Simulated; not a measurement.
# La2Se4O2Na5CuS, r2SCAN: a self-consistent calculation at fixed positions

Program: an electronic-structure code (development build), plane waves with its own PAW datasets. The cell is a stack of two films. It was generated, and needn't be a real material.

## Input

Lengths are in Å, energies in eV and positions fractional. Keys for the starting density, mixing and convergence are left out.

```yaml
crystal:
  lattice:
    - [4.097372, 0.048565, -0.07347]
    - [0.132925, 11.046867, -0.21396]
    - [-0.146677, -0.156063, 8.523457]
  atoms:
    - { symbol: La, position: [0.444529, 0.834579, 0.134775] }
    - { symbol: La, position: [0.93826, 0.336983, 0.27513] }
    - { symbol: Se, position: [0.432254, 0.195313, 0.142815] }
    - { symbol: Se, position: [0.934855, 0.70276, 0.280968] }
    - { symbol: Se, position: [0.440007, 0.461287, 0.143951] }
    - { symbol: Se, position: [0.923651, 0.963698, 0.281537] }
    - { symbol: O, position: [0.826315, 0.185633, 0.588655] }
    - { symbol: O, position: [0.81378, 0.743414, 0.591265] }
    - { symbol: Na, position: [0.301583, 0.228613, 0.588816] }
    - { symbol: Na, position: [0.822815, 0.221, 0.825137] }
    - { symbol: Na, position: [0.313583, 0.705875, 0.594617] }
    - { symbol: Na, position: [0.820906, 0.707532, 0.826181] }
    - { symbol: Cu, position: [0.803027, 0.962792, 0.591445] }
    - { symbol: Na, position: [0.832213, 0.465733, 0.592286] }
    - { symbol: S, position: [0.317777, 0.464733, 0.829916] }
kpoints:
  mp_grid: { grid: [5, 2, 2], shift: [0.5, 0.0, 0.0] }
magnetization:
  spin_polarized: false
scf:
  occupations: { method: fermi_dirac }
  lower_state_search: "off"
hamiltonian:
  pseudopotentials: { kind: paw }
  xc: r2scan
basis:
  ecutwfc: 500
```

## Result

- Free energy: -50564.0172 eV per cell, -3370.9345 eV per atom (its zero depends on the PAW datasets)
- Energy extrapolated to zero smearing: -50563.9295 eV per cell
- Valence electrons: 168
- k-points at the start of the run: 12
- Spin: not polarised

Electrons near each atom are the smooth valence density's integral over a sphere (radii in Å: La 1.40, Se 1.40, O 0.95, Na 1.40, Cu 1.40, S 1.32). The spheres may overlap, only waves up to 11 Å⁻¹ are summed, and the values aren't ionic charges.

| Atom | Electrons |
|---|---|
| La 1 | 8.33 |
| La 2 | 8.36 |
| Se 3 | 15.08 |
| Se 4 | 14.99 |
| Se 5 | 15.08 |
| Se 6 | 15.07 |
| O 7 | 5.57 |
| O 8 | 5.56 |
| Na 9 | 8.62 |
| Na 10 | 8.41 |
| Na 11 | 8.60 |
| Na 12 | 8.44 |
| Cu 13 | 17.93 |
| Na 14 | 8.25 |
| S 15 | 5.13 |

Long-wave Fourier components of the smooth valence density, as its integral over the cell times exp(-iG·r), in electrons:

| h k l | d, Å | Re | Im |
|---|---|---|---|
| 0 1 0 | 11.039 | 4.74 | 1.25 |
| 0 0 1 | 8.515 | -18.6 | -19.9 |
| 0 1 -1 | 6.866 | -17.1 | -9.77 |
| 0 1 1 | 6.625 | -14.5 | -12.0 |
| 0 2 0 | 5.519 | -16.0 | 4.81 |
| 0 2 -1 | 4.712 | -15.4 | 5.36 |
| 0 2 1 | 4.555 | 6.99 | -6.34 |
| 0 0 2 | 4.258 | -27.9 | -49.9 |
| 1 0 0 | 4.095 | 12.6 | 28.7 |
| 0 1 -2 | 4.023 | 13.7 | -0.40 |
| 0 1 2 | 3.924 | -7.27 | -10.4 |
| 1 1 0 | 3.868 | 1.42 | 36.9 |
| 1 -1 0 | 3.811 | 25.9 | 0.45 |
| 1 0 -1 | 3.741 | -12.6 | -23.1 |

This state isn't known to be the ground state.
